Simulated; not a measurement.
# K2Sb2Se4, r2SCAN: a self-consistent calculation at fixed positions

Program: an electronic-structure code (development build), plane waves with its own PAW datasets. The cell is a known structure type with other elements put in, at an estimated volume. It was generated, and needn't be a real material.

## Input

Lengths are in Å, energies in eV and positions fractional. Keys for the starting density, mixing and convergence are left out.

```yaml
crystal:
  lattice:
    - [4.41321, 5.322891, 0.0]
    - [4.41321, -5.322891, 0.0]
    - [3.210086, 0.0, -5.157219]
  atoms:
    - { symbol: K, position: [0.64782, 0.35218, 0.75] }
    - { symbol: K, position: [0.35218, 0.64782, 0.25] }
    - { symbol: Sb, position: [0.08025, 0.91975, 0.75] }
    - { symbol: Sb, position: [0.91975, 0.08025, 0.25] }
    - { symbol: Se, position: [0.7868, 0.8742, 0.7015] }
    - { symbol: Se, position: [0.1258, 0.2132, 0.7985] }
    - { symbol: Se, position: [0.2132, 0.1258, 0.2985] }
    - { symbol: Se, position: [0.8742, 0.7868, 0.2015] }
kpoints:
  mp_grid: { grid: [3, 3, 4], shift: [0.0, 0.0, 0.0] }
magnetization:
  spin_polarized: false
scf:
  occupations: { method: fermi_dirac, width: 0.0256 }
  lower_state_search: "off"
hamiltonian:
  pseudopotentials: { kind: paw }
  xc: r2scan
basis:
  ecutwfc: 500
```

## Result

- Free energy: -37989.6029 eV per cell, -4748.7004 eV per atom (its zero depends on the PAW datasets)
- Energy extrapolated to zero smearing: -37989.6029 eV per cell
- Valence electrons: 112
- k-points at the start of the run: 14
- Spin: not polarised

Electrons near each atom are the smooth valence density's integral over a sphere (radii in Å: K 1.40, Sb 1.40, Se 1.40). The spheres may overlap, only waves up to 11 Å⁻¹ are summed, and the values aren't ionic charges.

| Atom | Electrons |
|---|---|
| K 1 | 7.82 |
| K 2 | 7.82 |
| Sb 3 | 14.15 |
| Sb 4 | 14.15 |
| Se 5 | 15.76 |
| Se 6 | 15.76 |
| Se 7 | 15.76 |
| Se 8 | 15.76 |

Long-wave Fourier components of the smooth valence density, as the integral over the cell of the density times exp(-iG·r), in electrons:

| h k l | d, Å | Re | Im |
|---|---|---|---|
| 0 1 0 | 6.128 | 40.5 | 0.00 |
| 1 0 0 | 6.128 | 40.5 | 0.00 |
| 1 -1 0 | 5.323 | 56.9 | 0.00 |
| 0 1 1 | 5.207 | 2.49 | 0.00 |
| 1 0 1 | 5.207 | -2.49 | 0.00 |
| 1 1 0 | 3.747 | 6.37 | 0.00 |
| 1 -1 1 | 3.704 | 4.20 | 0.00 |
| 1 -1 -1 | 3.704 | -4.20 | 0.00 |
| 0 2 1 | 3.344 | -45.5 | 0.00 |
| 2 0 1 | 3.344 | 45.5 | 0.00 |
| 0 1 -1 | 3.304 | -8.38 | 0.00 |
| 1 0 -1 | 3.304 | 8.38 | 0.00 |
| 1 -2 0 | 3.207 | 25.8 | 0.00 |
| 2 -1 0 | 3.207 | 25.8 | 0.00 |

This state isn't known to be the ground state.
